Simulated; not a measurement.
# P2K4Be, PBE: a self-consistent calculation at fixed positions

Program: an electronic-structure code (development build), plane waves with its own PAW datasets. The cell is strained, with displaced atoms. It was generated, and needn't be a real material.

## Input

Lengths are in Å, energies in eV and positions fractional. Keys for the starting density, mixing and convergence are left out.

```yaml
crystal:
  lattice:
    - [5.494022, -0.011626, -0.005391]
    - [-2.757079, 4.771029, 0.00278]
    - [-0.00137, -3.176661, 8.255363]
  atoms:
    - { symbol: P, position: [0.060988, 0.196379, 0.217349] }
    - { symbol: P, position: [0.908459, 0.815355, 0.806666] }
    - { symbol: K, position: [0.376657, 0.728091, 0.131185] }
    - { symbol: K, position: [0.610328, 0.201523, 0.87807] }
    - { symbol: K, position: [0.201914, 0.426952, 0.615582] }
    - { symbol: K, position: [0.802151, 0.563049, 0.347924] }
    - { symbol: Be, position: [0.071948, 0.041325, 0.037341] }
kpoints:
  mp_grid: { grid: [4, 4, 2], shift: [0.0, 0.0, 0.5] }
magnetization:
  spin_polarized: false
scf:
  occupations: { method: fermi_dirac }
  lower_state_search: "off"
hamiltonian:
  pseudopotentials: { kind: paw }
  xc: pbe
basis:
  ecutwfc: 420
```

## Result

- Free energy: -7755.3261 eV per cell, -1107.9037 eV per atom (its zero depends on the PAW datasets)
- Energy extrapolated to zero smearing: -7755.3253 eV per cell
- Valence electrons: 48
- k-points at the start of the run: 16
- Spin: not polarised

Electrons near each atom are the smooth valence density's integral over a sphere (radii in Å: P 1.39, K 1.40, Be 1.31). The spheres may overlap, only waves up to 11 Å⁻¹ are summed, and the values aren't ionic charges.

| Atom | Electrons |
|---|---|
| P 1 | 4.84 |
| P 2 | 4.46 |
| K 3 | 7.88 |
| K 4 | 7.87 |
| K 5 | 7.83 |
| K 6 | 7.85 |
| Be 7 | 2.99 |

Long-wave Fourier components of the smooth valence density, as its integral over the cell times exp(-iG·r), in electrons:

| h k l | d, Å | Re | Im |
|---|---|---|---|
| 0 0 1 | 8.255 | 4.90 | -2.06 |
| 1 -1 0 | 4.684 | -1.50 | 2.24 |
| 0 1 -1 | 4.679 | 3.96 | -2.25 |
| 1 0 0 | 4.665 | 1.73 | -0.45 |
| 1 -1 1 | 4.447 | -4.15 | -0.88 |
| 0 1 0 | 4.447 | -7.32 | -0.56 |
| 1 0 -1 | 4.438 | -6.71 | 2.09 |
| 0 0 2 | 4.128 | -6.17 | 0.04 |
| 1 -1 -1 | 3.781 | -5.53 | 0.21 |
| 0 1 -2 | 3.776 | -3.58 | -4.10 |
| 1 0 1 | 3.766 | -6.48 | -0.15 |
| 0 1 1 | 3.434 | 15.7 | 3.15 |
| 1 -1 2 | 3.432 | 17.7 | -0.33 |
| 1 0 -2 | 3.432 | 16.1 | -2.12 |

This state isn't known to be the ground state.
